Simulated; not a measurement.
# GaBi, PBE: a self-consistent calculation at fixed positions

Program: an electronic-structure code (development build), plane waves with its own PAW datasets. The cell is a known structure type with other elements put in, at an estimated volume. It was generated, and needn't be a real material.

## Input

Lengths are in Å, energies in eV and positions fractional. Keys for the starting density, mixing and convergence are left out.

```yaml
crystal:
  lattice:
    - [0.0, 2.97835, 2.97835]
    - [2.97835, 0.0, 2.97835]
    - [2.97835, 2.97835, 0.0]
  atoms:
    - { symbol: Ga, position: [0.0, 0.0, 0.0] }
    - { symbol: Bi, position: [0.5, 0.5, 0.5] }
kpoints:
  mp_grid: { grid: [5, 5, 5], shift: [0.0, 0.0, 0.0] }
magnetization:
  spin_polarized: false
scf:
  occupations: { method: fermi_dirac }
  lower_state_search: "off"
hamiltonian:
  pseudopotentials: { kind: paw }
  xc: pbe
basis:
  ecutwfc: 420
```

## Result

- Free energy: -16179.3539 eV per cell, -8089.6769 eV per atom (its zero depends on the PAW datasets)
- Energy extrapolated to zero smearing: -16179.3404 eV per cell
- Valence electrons: 28
- k-points at the start of the run: 10
- Spin: not polarised

Electrons near each atom are the smooth valence density's integral over a sphere (radii in Å: Ga 1.40, Bi 1.40). The spheres may overlap, only waves up to 11 Å⁻¹ are summed, and the values aren't ionic charges.

| Atom | Electrons |
|---|---|
| Ga 1 | 11.94 |
| Bi 2 | 12.80 |

Long-wave Fourier components of the smooth valence density, as its integral over the cell times exp(-iG·r), in electrons:

| h k l | d, Å | Re | Im |
|---|---|---|---|
| 0 1 0 | 3.439 | 0.71 | 0.00 |
| 1 0 0 | 3.439 | 0.71 | 0.00 |
| 0 0 1 | 3.439 | 0.71 | 0.00 |
| 1 1 1 | 3.439 | 0.71 | 0.00 |
| 0 1 1 | 2.978 | 16.8 | 0.00 |
| 1 0 1 | 2.978 | 16.8 | 0.00 |
| 1 1 0 | 2.978 | 16.8 | 0.00 |
| 1 -1 0 | 2.106 | 12.0 | 0.00 |
| 0 1 -1 | 2.106 | 12.0 | 0.00 |
| 1 0 -1 | 2.106 | 12.0 | 0.00 |
| 1 2 1 | 2.106 | 12.0 | 0.00 |
| 2 1 1 | 2.106 | 12.0 | 0.00 |
| 1 1 2 | 2.106 | 12.0 | 0.00 |
| 0 1 2 | 1.796 | 2.84 | 0.00 |

This state isn't known to be the ground state.
